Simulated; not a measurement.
# SnMn3N, r2SCAN +U: a self-consistent calculation at fixed positions

Program: an electronic-structure code (development build), plane waves with its own PAW datasets. The cell is a known structure type with other elements put in, then strained and with its atoms displaced. It was generated, and needn't be a real material.

## Input

Lengths are in Å, energies in eV and positions fractional. Keys for the starting density, mixing and convergence are left out.

```yaml
crystal:
  lattice:
    - [4.126471, 0.019393, 0.030096]
    - [0.019393, 4.086382, -0.012159]
    - [0.030096, -0.012159, 4.091781]
  atoms:
    - { symbol: Sn, position: [0.021211, 0.019051, 0.008392], spin: 0.0 }
    - { symbol: Mn, position: [0.030781, 0.49389, 0.508552], spin: 4.5 }
    - { symbol: Mn, position: [0.49234, 0.973183, 0.49236], spin: -4.5 }
    - { symbol: Mn, position: [0.505539, 0.477008, 0.026781], spin: 4.5 }
    - { symbol: "N", position: [0.511045, 0.521313, 0.486556], spin: 0.0 }
kpoints:
  mp_grid: { grid: [4, 5, 5], shift: [0.0, 0.0, 0.5] }
magnetization:
  spin_polarized: true
scf:
  occupations: { method: fermi_dirac }
hamiltonian:
  pseudopotentials: { kind: paw }
  xc: r2scan
  hubbard:
    projectors: all-electron-ortho-atomic
    sites:
      - { species: Mn, l: d, u_eff: 1.2 }
      - { species: "N", l: p, u_eff: 0.0 }
    v: [{ species: [Mn, "N"], l: [d, p], v: 1.26, r_cut: 2.217 }]
basis:
  ecutwfc: 500
```

## Result

- Free energy: -18135.5467 eV per cell, -3627.1093 eV per atom (its zero depends on the PAW datasets)
- Energy extrapolated to zero smearing: -18135.5144 eV per cell
- Valence electrons: 64
- k-points at the start of the run: 51
- Spin: collinear
- Total spin moment of the cell: about 4.0 μB

Electrons near each atom are the smooth valence density's integral over a sphere (radii in Å: Sn 1.40, Mn 1.40, N 1.02). The spheres may overlap, only waves up to 11 Å⁻¹ are summed, and the values aren't ionic charges. The spin moments are the program's own, from other spheres that don't overlap.

| Atom | Electrons | Spin moment, μB |
|---|---|---|
| Sn 1 | 12.54 | -0.05 |
| Mn 2 | 14.51 | 3.42 |
| Mn 3 | 14.72 | -3.14 |
| Mn 4 | 14.63 | 3.27 |
| N 5 | 5.13 | 0.00 |

Long-wave Fourier components of the smooth valence density, as its integral over the cell times exp(-iG·r), in electrons:

| h k l | d, Å | Re | Im |
|---|---|---|---|
| 1 0 0 | 4.126 | -6.21 | -3.60 |
| 0 0 1 | 4.091 | -6.06 | -2.86 |
| 0 1 0 | 4.086 | -5.90 | -0.85 |
| 1 0 1 | 2.927 | 1.48 | 4.17 |
| 1 1 0 | 2.917 | 1.11 | -2.21 |
| 0 1 -1 | 2.900 | 1.52 | -4.72 |
| 1 -1 0 | 2.890 | 1.27 | 1.87 |
| 1 0 -1 | 2.884 | 1.21 | -1.10 |
| 0 1 1 | 2.882 | 1.20 | -3.64 |
| 1 1 1 | 2.382 | 29.4 | -1.63 |
| 1 -1 1 | 2.377 | 29.2 | -6.99 |
| 1 1 -1 | 2.369 | 29.5 | 2.54 |
| 1 -1 -1 | 2.344 | 29.5 | -2.81 |
| 2 0 0 | 2.063 | 30.1 | -4.47 |

This state isn't known to be the ground state.
